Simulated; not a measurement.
# Ti2As2Te2, PBE: a self-consistent calculation at fixed positions

Program: an electronic-structure code (development build), plane waves with its own PAW datasets. The cell is strained, with displaced atoms. It was generated, and needn't be a real material.

## Input

Lengths are in Å, energies in eV and positions fractional. Keys for the starting density, mixing and convergence are left out.

```yaml
crystal:
  lattice:
    - [0.112489, 5.279221, 0.023726]
    - [3.496275, 0.07657, 0.030348]
    - [1.750047, 2.648981, -6.350538]
  atoms:
    - { symbol: Ti, position: [0.140136, 0.642942, 0.761641], spin: 1, spin_axis: [-0.51136, -0.8339, -0.20766] }
    - { symbol: Ti, position: [0.879076, 0.354108, 0.238083], spin: 1, spin_axis: [-0.34279, 0.80184, -0.48943] }
    - { symbol: As, position: [0.268733, 0.009883, 0.028025] }
    - { symbol: As, position: [0.746081, 0.008143, 0.021664] }
    - { symbol: Te, position: [0.317567, 0.239354, 0.405245] }
    - { symbol: Te, position: [0.752972, 0.704476, 0.55694] }
kpoints:
  mp_grid: { grid: [4, 5, 3], shift: [0.0, 0.0, 0.5] }
magnetization:
  noncollinear: true
  spin_orbit: false
scf:
  occupations: { method: gaussian, width: 0.0138 }
hamiltonian:
  pseudopotentials: { kind: paw }
  xc: pbe
basis:
  ecutwfc: 420
```

## Result

- Free energy: -28674.7268 eV per cell, -4779.1211 eV per atom (its zero depends on the PAW datasets)
- Energy extrapolated to zero smearing: -28674.7268 eV per cell
- Valence electrons: 86
- k-points at the start of the run: 31
- Spin: spinor wavefunctions, with every site's spin moment under 0.01 μB

Electrons near each atom are the smooth valence density's integral over a sphere (radii in Å: Ti 1.40, As 1.40, Te 1.40). The spheres may overlap, only waves up to 11 Å⁻¹ are summed, and the values aren't ionic charges.

| Atom | Electrons |
|---|---|
| Ti 1 | 10.82 |
| Ti 2 | 11.24 |
| As 3 | 14.18 |
| As 4 | 14.24 |
| Te 5 | 14.22 |
| Te 6 | 14.25 |

Long-wave Fourier components of the smooth valence density, as its integral over the cell times exp(-iG·r), in electrons:

| h k l | d, Å | Re | Im |
|---|---|---|---|
| 0 0 1 | 6.377 | 3.69 | -7.14 |
| 1 0 0 | 4.889 | 6.42 | 0.47 |
| 1 0 1 | 4.860 | 6.00 | 0.20 |
| 0 1 0 | 3.384 | 9.54 | -1.76 |
| 0 1 1 | 3.355 | 0.76 | -6.78 |
| 1 0 -1 | 3.324 | 0.34 | -3.68 |
| 1 0 2 | 3.296 | 2.78 | 1.49 |
| 0 0 2 | 3.188 | 15.9 | -3.75 |
| 1 1 1 | 2.972 | 2.40 | 2.50 |
| 1 -1 0 | 2.857 | 1.36 | -5.97 |
| 0 1 -1 | 2.722 | 38.1 | 2.41 |
| 1 1 0 | 2.714 | -15.5 | 0.70 |
| 0 1 2 | 2.677 | 35.2 | -1.48 |
| 1 1 2 | 2.674 | -19.2 | -1.51 |

This state isn't known to be the ground state.
